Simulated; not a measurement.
# Tb3Hg4Li4, PBE: a self-consistent calculation at fixed positions

Program: an electronic-structure code (development build), plane waves with its own PAW datasets. The cell is a known structure type with other elements put in, then strained and with its atoms displaced. It was generated, and needn't be a real material.

## Input

Lengths are in Å, energies in eV and positions fractional. Keys for the starting density, mixing and convergence are left out.

```yaml
crystal:
  lattice:
    - [0.089972, 7.255787, 0.085953]
    - [4.651893, 0.058395, 0.007684]
    - [2.358185, 3.564551, -7.468336]
  atoms:
    - { symbol: Tb, position: [0.001243, 0.028139, 0.987915] }
    - { symbol: Tb, position: [0.355885, 0.862044, 0.261618] }
    - { symbol: Tb, position: [0.631076, 0.127608, 0.740198] }
    - { symbol: Hg, position: [0.671929, 0.498305, 0.998004] }
    - { symbol: Hg, position: [0.31822, 0.516575, 0.012289] }
    - { symbol: Hg, position: [0.219379, 0.239179, 0.570352] }
    - { symbol: Hg, position: [0.78355, 0.798288, 0.408224] }
    - { symbol: Li, position: [0.633195, 0.297193, 0.348358] }
    - { symbol: Li, position: [0.028274, 0.332446, 0.329012] }
    - { symbol: Li, position: [0.378267, 0.672138, 0.643999] }
    - { symbol: Li, position: [0.98266, 0.681082, 0.658173] }
kpoints:
  mp_grid: { grid: [3, 4, 3], shift: [0.0, 0.0, 0.0] }
magnetization:
  spin_polarized: false
scf:
  occupations: { method: fermi_dirac }
  lower_state_search: "off"
hamiltonian:
  pseudopotentials: { kind: paw }
  xc: pbe
basis:
  ecutwfc: 420
```

## Result

- Free energy: -85892.2340 eV per cell, -7808.3849 eV per atom (its zero depends on the PAW datasets)
- Energy extrapolated to zero smearing: -85890.8947 eV per cell
- Valence electrons: 149
- k-points at the start of the run: 19
- Spin: not polarised

Electrons near each atom are the smooth valence density's integral over a sphere (radii in Å: Tb 1.40, Hg 1.40, Li 1.40). The spheres may overlap, only waves up to 11 Å⁻¹ are summed, and the values aren't ionic charges.

| Atom | Electrons |
|---|---|
| Tb 1 | 16.77 |
| Tb 2 | 16.81 |
| Tb 3 | 16.79 |
| Hg 4 | 18.76 |
| Hg 5 | 18.77 |
| Hg 6 | 18.65 |
| Hg 7 | 18.64 |
| Li 8 | 2.81 |
| Li 9 | 2.79 |
| Li 10 | 2.76 |
| Li 11 | 2.73 |

Long-wave Fourier components of the smooth valence density, as its integral over the cell times exp(-iG·r), in electrons:

| h k l | d, Å | Re | Im |
|---|---|---|---|
| 0 0 1 | 7.513 | 13.5 | -2.24 |
| 1 0 0 | 6.594 | -12.1 | -1.64 |
| 1 0 1 | 6.471 | -11.8 | 0.88 |
| 0 1 0 | 4.447 | 4.34 | -1.22 |
| 0 1 1 | 4.439 | 8.71 | 0.79 |
| 1 0 -1 | 4.169 | 2.01 | 0.81 |
| 1 0 2 | 4.076 | -6.97 | 0.28 |
| 1 1 1 | 3.960 | 29.2 | -5.99 |
| 1 -1 0 | 3.871 | 24.2 | 6.45 |
| 0 0 2 | 3.757 | 27.7 | 2.29 |
| 2 0 1 | 3.626 | 45.2 | 3.95 |
| 1 1 0 | 3.526 | 5.49 | 1.36 |
| 1 1 2 | 3.481 | 7.89 | -2.13 |
| 1 -1 -1 | 3.456 | 2.10 | 0.76 |

This state isn't known to be the ground state.
